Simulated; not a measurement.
# Si2Sn5Ir6, a composed functional: a self-consistent calculation at fixed positions

Program: an electronic-structure code (development build), plane waves with its own PAW datasets. The cell is a known structure type with other elements put in, at an estimated volume. It was generated, and needn't be a real material.

## Input

Lengths are in Å, energies in eV and positions fractional. Keys for the starting density, mixing and convergence are left out.

```yaml
crystal:
  lattice:
    - [3.40744697, 5.90186745, 0.0]
    - [-3.40744697, 5.90186745, 0.0]
    - [0.0, 0.0, 5.80036237]
  atoms:
    - { symbol: Si, position: [0.0, 0.0, 0.5] }
    - { symbol: Sn, position: [0.0, 0.5982, 0.0] }
    - { symbol: Sn, position: [0.5982, 0.4018, 0.0] }
    - { symbol: Sn, position: [0.4018, 0.0, 0.0] }
    - { symbol: Si, position: [0.0, 0.0, 0.0] }
    - { symbol: Sn, position: [0.3333, 0.3334, 0.5] }
    - { symbol: Sn, position: [0.6667, 0.6666, 0.5] }
    - { symbol: Ir, position: [0.2551, 0.7449, 0.2542] }
    - { symbol: Ir, position: [0.7449, 0.0, 0.7458] }
    - { symbol: Ir, position: [0.0, 0.2551, 0.2542] }
    - { symbol: Ir, position: [0.2551, 0.7449, 0.7458] }
    - { symbol: Ir, position: [0.7449, 0.0, 0.2542] }
    - { symbol: Ir, position: [0.0, 0.2551, 0.7458] }
kpoints:
  mp_grid: { grid: [3, 3, 3], shift: [0.0, 0.0, 0.0] }
magnetization:
  spin_polarized: false
scf:
  occupations: { method: fermi_dirac, width: 0.0703 }
  lower_state_search: "off"
hamiltonian:
  pseudopotentials: { kind: paw }
  xc: { exchange: { slater: 0.57, pbe: 0.43 }, correlation: lyp }
basis:
  ecutwfc: 420
```

## Result

- Free energy: -101046.3308 eV per cell, -7772.7947 eV per atom (its zero depends on the PAW datasets)
- Energy extrapolated to zero smearing: -101046.2804 eV per cell
- Valence electrons: 180
- k-points at the start of the run: 8
- Spin: not polarised

Electrons near each atom are the smooth valence density's integral over a sphere (radii in Å: Si 1.40, Sn 1.40, Ir 1.40). The spheres may overlap, only waves up to 11 Å⁻¹ are summed, and the values aren't ionic charges.

| Atom | Electrons |
|---|---|
| Si 1 | 5.32 |
| Sn 2 | 12.37 |
| Sn 3 | 12.37 |
| Sn 4 | 12.37 |
| Si 5 | 5.30 |
| Sn 6 | 12.20 |
| Sn 7 | 12.20 |
| Ir 8 | 16.30 |
| Ir 9 | 16.30 |
| Ir 10 | 16.30 |
| Ir 11 | 16.30 |
| Ir 12 | 16.30 |
| Ir 13 | 16.30 |

Long-wave Fourier components of the smooth valence density, as its integral over the cell times exp(-iG·r), in electrons:

| h k l | d, Å | Re | Im |
|---|---|---|---|
| 0 1 0 | 5.902 | 14.0 | 0.00 |
| 1 0 0 | 5.902 | 14.0 | 0.00 |
| 1 1 0 | 5.902 | 14.0 | 0.00 |
| 0 0 1 | 5.800 | 9.34 | 0.00 |
| 0 1 1 | 4.137 | 3.17 | 0.00 |
| 0 1 -1 | 4.137 | 3.17 | 0.00 |
| 1 0 1 | 4.137 | 3.16 | 0.00 |
| 1 0 -1 | 4.137 | 3.16 | 0.00 |
| 1 1 1 | 4.137 | 3.16 | 0.00 |
| 1 1 -1 | 4.137 | 3.16 | 0.00 |
| 1 2 0 | 3.407 | -14.4 | 27.0 |
| 1 -1 0 | 3.407 | -14.4 | 27.0 |
| 2 1 0 | 3.407 | -14.4 | -27.0 |
| 0 2 0 | 2.951 | -12.1 | 0.00 |

This state isn't known to be the ground state.
